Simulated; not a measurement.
# Pt2F8, a composed functional: a self-consistent calculation at fixed positions

Program: an electronic-structure code (development build), plane waves with its own PAW datasets. The cell matches entry 4030430 of the Crystallography Open Database, at 0.981 times its volume per atom.

## Input

Lengths are in Å, energies in eV and positions fractional. Keys for the starting density, mixing and convergence are left out.

```yaml
crystal:
  lattice:
    - [0.0, 4.611745, 2.837386]
    - [0.0, -4.611745, 2.837386]
    - [4.763748, 0.0, -2.837386]
  atoms:
    - { symbol: Pt, position: [0.0, 0.0, 0.0] }
    - { symbol: Pt, position: [0.75, 0.25, 0.5] }
    - { symbol: F, position: [0.2787, 0.0055, 0.3182] }
    - { symbol: F, position: [0.6873, 0.9605, 0.6818] }
    - { symbol: F, position: [0.7105, 0.9373, 0.1818] }
    - { symbol: F, position: [0.7555, 0.5287, 0.8182] }
    - { symbol: F, position: [0.7701, 0.4919, 0.326] }
    - { symbol: F, position: [0.1659, 0.4441, 0.674] }
    - { symbol: F, position: [0.1941, 0.4159, 0.174] }
    - { symbol: F, position: [0.2419, 0.0201, 0.826] }
kpoints:
  mp_grid: { grid: [3, 3, 2], shift: [0, 0, 0] }
magnetization:
  spin_polarized: false
scf:
  occupations: { method: methfessel_paxton, width: 0.0989 }
hamiltonian:
  pseudopotentials: { kind: paw }
  xc:
    exchange: hjs_pbesol
    correlation: pbesol
    exx: { coeff: 0.196, omega: 0.215 }
total_charge: -1
basis:
  ecutwfc: 420
```

## Result

The hybrid ran on the mesh above. Its free energy and density were then corrected to a 4×4×4 mesh, by adding the change that a PBEsol run showed between the two meshes.

- Free energy: -31226.8508 eV per cell, -3122.6851 eV per atom (its zero depends on the PAW datasets)
- Valence electrons: 93
- k-points at the start of the run: 8
- Spin: not polarised

Electrons near each atom are the smooth valence density's integral over a sphere (radii in Å: Pt 1.40, F 0.96). The spheres may overlap, only waves up to 11 Å⁻¹ are summed, and the values aren't ionic charges.

| Atom | Electrons |
|---|---|
| Pt 1 | 17.95 |
| Pt 2 | 17.95 |
| F 3 | 6.78 |
| F 4 | 6.78 |
| F 5 | 6.78 |
| F 6 | 6.78 |
| F 7 | 6.82 |
| F 8 | 6.82 |
| F 9 | 6.82 |
| F 10 | 6.82 |

Long-wave Fourier components of the smooth valence density, as its integral over the cell times exp(-iG·r), in electrons:

| h k l | d, Å | Re | Im |
|---|---|---|---|
| 0 1 0 | 4.310 | 14.0 | -15.1 |
| 0 1 -1 | 4.310 | 15.1 | 14.0 |
| 1 0 0 | 4.310 | 15.1 | 14.0 |
| 1 0 -1 | 4.310 | 14.0 | -15.1 |
| 1 -1 1 | 3.313 | 26.2 | 0.00 |
| 1 -1 -1 | 3.313 | 26.2 | 0.00 |
| 0 1 1 | 2.654 | 9.28 | 9.37 |
| 0 1 -2 | 2.654 | 9.37 | -9.27 |
| 1 0 1 | 2.654 | 9.37 | -9.28 |
| 1 0 -2 | 2.654 | 9.27 | 9.37 |
| 1 -2 0 | 2.601 | 8.70 | -8.88 |
| 1 -2 1 | 2.601 | 8.88 | 8.70 |
| 2 -1 0 | 2.601 | 8.88 | -8.70 |
| 2 -1 -1 | 2.601 | 8.70 | 8.88 |

This state isn't known to be the ground state.
